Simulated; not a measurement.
# O2Hg2K2, PBE: a self-consistent calculation at fixed positions

Program: an electronic-structure code (development build), plane waves with its own PAW datasets. The cell is a known structure type with other elements put in, at an estimated volume. It was generated, and needn't be a real material.

## Input

Lengths are in Å, energies in eV and positions fractional. Keys for the starting density, mixing and convergence are left out.

```yaml
crystal:
  lattice:
    - [2.095417, 3.629367, 0.0]
    - [-2.095417, 3.629367, 0.0]
    - [0.0, 0.0, 9.27824]
  atoms:
    - { symbol: O, position: [0.3333, 0.3334, 0.25] }
    - { symbol: O, position: [0.6666, 0.6667, 0.75] }
    - { symbol: Hg, position: [0.3333, 0.3334, 0.75] }
    - { symbol: Hg, position: [0.6666, 0.6667, 0.25] }
    - { symbol: K, position: [0.0, 0.0, 0.0] }
    - { symbol: K, position: [0.0, 0.0, 0.5] }
kpoints:
  mp_grid: { grid: [5, 5, 2], shift: [0.0, 0.0, 0.5] }
magnetization:
  spin_polarized: false
scf:
  occupations: { method: fermi_dirac }
  lower_state_search: "off"
hamiltonian:
  pseudopotentials: { kind: paw }
  xc: pbe
total_charge: 2
basis:
  ecutwfc: 420
```

## Result

- Free energy: -31849.1081 eV per cell, -5308.1847 eV per atom (its zero depends on the PAW datasets)
- Energy extrapolated to zero smearing: -31849.0781 eV per cell
- Valence electrons: 68
- k-points at the start of the run: 9
- Spin: not polarised

Electrons near each atom are the smooth valence density's integral over a sphere (radii in Å: O 0.95, Hg 1.40, K 1.40). The spheres may overlap, only waves up to 11 Å⁻¹ are summed, and the values aren't ionic charges.

| Atom | Electrons |
|---|---|
| O 1 | 5.29 |
| O 2 | 5.29 |
| Hg 3 | 18.26 |
| Hg 4 | 18.26 |
| K 5 | 7.77 |
| K 6 | 7.77 |

Long-wave Fourier components of the smooth valence density, as its integral over the cell times exp(-iG·r), in electrons:

| h k l | d, Å | Re | Im |
|---|---|---|---|
| 0 0 2 | 4.639 | -29.4 | 0.00 |
| 0 1 0 | 3.629 | -7.45 | 0.01 |
| 1 0 0 | 3.629 | -7.45 | -0.01 |
| 1 1 0 | 3.629 | -7.44 | 0.00 |
| 0 1 1 | 3.380 | 15.3 | 0.00 |
| 0 1 -1 | 3.380 | -15.3 | 0.00 |
| 1 0 1 | 3.380 | 15.3 | 0.00 |
| 1 0 -1 | 3.380 | -15.3 | 0.00 |
| 1 1 1 | 3.380 | -15.3 | 0.00 |
| 1 1 -1 | 3.380 | 15.3 | 0.00 |
| 0 1 2 | 2.858 | 25.9 | -0.01 |
| 0 1 -2 | 2.858 | 25.9 | -0.01 |
| 1 0 2 | 2.858 | 25.9 | 0.01 |
| 1 0 -2 | 2.858 | 25.9 | 0.01 |

This state isn't known to be the ground state.
